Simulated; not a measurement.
# Pt2Eu2Bi4, PBE: a self-consistent calculation at fixed positions

Program: an electronic-structure code (development build), plane waves with its own PAW datasets. The cell is a known structure type with other elements put in, then strained and with its atoms displaced. It was generated, and needn't be a real material.

## Input

Lengths are in Å, energies in eV and positions fractional. Keys for the starting density, mixing and convergence are left out.

```yaml
crystal:
  lattice:
    - [4.532923, 0.007034, 0.007885]
    - [2.257976, -5.494536, 0.008511]
    - [-0.014331, 0.006883, -8.22692]
  atoms:
    - { symbol: Pt, position: [0.30274, 0.434547, 0.74174] }
    - { symbol: Pt, position: [0.776298, 0.501689, 0.271318] }
    - { symbol: Eu, position: [0.579228, 0.83751, 0.758261] }
    - { symbol: Eu, position: [0.47387, 0.099239, 0.240723] }
    - { symbol: Bi, position: [0.180928, 0.683681, 0.486546] }
    - { symbol: Bi, position: [0.836593, 0.319069, 0.974893] }
    - { symbol: Bi, position: [0.79444, 0.32293, 0.528496] }
    - { symbol: Bi, position: [0.247745, 0.697496, 0.070696] }
kpoints:
  mp_grid: { grid: [4, 4, 3], shift: [0.0, 0.5, 0.0] }
magnetization:
  spin_polarized: false
scf:
  occupations: { method: fermi_dirac }
  lower_state_search: "off"
hamiltonian:
  pseudopotentials: { kind: paw }
  xc: pbe
basis:
  ecutwfc: 420
```

## Result

- Free energy: -92152.9196 eV per cell, -11519.1150 eV per atom (its zero depends on the PAW datasets)
- Energy extrapolated to zero smearing: -92152.0001 eV per cell
- Valence electrons: 130
- k-points at the start of the run: 24
- Spin: not polarised

Electrons near each atom are the smooth valence density's integral over a sphere (radii in Å: Pt 1.40, Eu 1.40, Bi 1.40). The spheres may overlap, only waves up to 11 Å⁻¹ are summed, and the values aren't ionic charges.

| Atom | Electrons |
|---|---|
| Pt 1 | 17.10 |
| Pt 2 | 17.30 |
| Eu 3 | 14.76 |
| Eu 4 | 14.76 |
| Bi 5 | 13.08 |
| Bi 6 | 12.99 |
| Bi 7 | 13.20 |
| Bi 8 | 12.97 |

Long-wave Fourier components of the smooth valence density, as its integral over the cell times exp(-iG·r), in electrons:

| h k l | d, Å | Re | Im |
|---|---|---|---|
| 0 0 1 | 8.227 | -2.60 | -2.29 |
| 0 1 0 | 5.498 | -30.3 | -1.59 |
| 0 1 -1 | 4.575 | 8.81 | 1.98 |
| 0 1 1 | 4.568 | 1.19 | -2.71 |
| 1 0 0 | 4.195 | -12.1 | 3.43 |
| 1 1 0 | 4.186 | 5.40 | -4.87 |
| 0 0 2 | 4.113 | -14.5 | -4.71 |
| 1 0 -1 | 3.741 | -12.6 | 2.37 |
| 1 1 -1 | 3.737 | 9.66 | -4.01 |
| 1 0 1 | 3.733 | 6.80 | -6.12 |
| 1 1 1 | 3.725 | -10.8 | -5.60 |
| 0 1 -2 | 3.296 | -6.34 | 0.73 |
| 0 1 2 | 3.291 | -1.20 | -0.63 |
| 1 0 -2 | 2.941 | 37.2 | -3.63 |

This state isn't known to be the ground state.
